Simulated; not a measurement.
# O2N4H8C2, PBE: a self-consistent calculation at fixed positions

Program: an electronic-structure code (development build), plane waves with its own PAW datasets. The cell is a crystal's, with a point defect. It was generated, and needn't be a real material.

## Input

Lengths are in Å, energies in eV and positions fractional. Keys for the starting density, mixing and convergence are left out.

```yaml
crystal:
  lattice:
    - [5.490894, -0.044033, 0.061387]
    - [-0.044033, 5.373677, -0.076797]
    - [0.05157, -0.064517, 4.42539]
  atoms:
    - { symbol: O, position: [0.01603, 0.48791, 0.591025] }
    - { symbol: O, position: [0.499699, 0.990435, 0.415598] }
    - { symbol: "N", position: [0.155888, 0.643916, 0.153972] }
    - { symbol: "N", position: [0.632633, 0.874864, 0.808956] }
    - { symbol: H, position: [0.852137, 0.350452, 0.187304] }
    - { symbol: "N", position: [0.343557, 0.143591, 0.809491] }
    - { symbol: H, position: [0.247205, 0.745348, 0.295513] }
    - { symbol: H, position: [0.767511, 0.748002, 0.731702] }
    - { symbol: H, position: [0.743856, 0.252206, 0.299399] }
    - { symbol: H, position: [0.243707, 0.247394, 0.713793] }
    - { symbol: H, position: [0.13617, 0.629629, 0.973715] }
    - { symbol: H, position: [0.637066, 0.875754, 0.023825] }
    - { symbol: H, position: [0.87394, 0.360303, 0.961291] }
    - { symbol: "N", position: [0.351304, 0.156803, 0.03915] }
    - { symbol: C, position: [0.994676, 0.504883, 0.306355] }
    - { symbol: C, position: [0.484731, 0.994494, 0.667161] }
kpoints:
  mp_grid: { grid: [4, 4, 4], shift: [0.0, 0.5, 0.0] }
magnetization:
  spin_polarized: false
scf:
  occupations: { method: fermi_dirac, width: 0.0505 }
  lower_state_search: "off"
hamiltonian:
  pseudopotentials: { kind: paw }
  xc: pbe
basis:
  ecutwfc: 420
```

## Result

- Free energy: -3281.6271 eV per cell, -205.1017 eV per atom (its zero depends on the PAW datasets)
- Energy extrapolated to zero smearing: -3281.6153 eV per cell
- Valence electrons: 48
- k-points at the start of the run: 32
- Spin: not polarised

Electrons near each atom are the smooth valence density's integral over a sphere (radii in Å: O 0.95, N 1.02, H 0.66, C 1.06). The spheres may overlap, only waves up to 11 Å⁻¹ are summed, and the values aren't ionic charges.

| Atom | Electrons |
|---|---|
| O 1 | 5.89 |
| O 2 | 6.25 |
| N 3 | 5.88 |
| N 4 | 5.87 |
| H 5 | 0.88 |
| N 6 | 7.02 |
| H 7 | 1.05 |
| H 8 | 0.87 |
| H 9 | 0.68 |
| H 10 | 1.20 |
| H 11 | 1.46 |
| H 12 | 1.09 |
| H 13 | 0.58 |
| N 14 | 6.12 |
| C 15 | 5.09 |
| C 16 | 6.95 |

Long-wave Fourier components of the smooth valence density, as its integral over the cell times exp(-iG·r), in electrons:

| h k l | d, Å | Re | Im |
|---|---|---|---|
| 1 0 0 | 5.489 | -4.46 | -6.90 |
| 0 1 0 | 5.372 | 4.55 | -0.78 |
| 0 0 1 | 4.423 | -0.14 | 2.38 |
| 1 -1 0 | 3.870 | -18.8 | -1.40 |
| 1 1 0 | 3.809 | -26.0 | 2.74 |
| 1 0 1 | 3.483 | -3.48 | -8.41 |
| 0 1 -1 | 3.463 | -0.21 | -6.58 |
| 1 0 -1 | 3.407 | 0.62 | 1.19 |
| 0 1 1 | 3.368 | 2.86 | 4.38 |
| 1 -1 1 | 2.966 | 6.41 | 3.43 |
| 1 1 -1 | 2.893 | 1.15 | 10.4 |
| 1 1 1 | 2.880 | 6.02 | -6.28 |
| 1 -1 -1 | 2.861 | 8.61 | -8.83 |
| 2 0 0 | 2.745 | 5.91 | -0.46 |

This state isn't known to be the ground state.
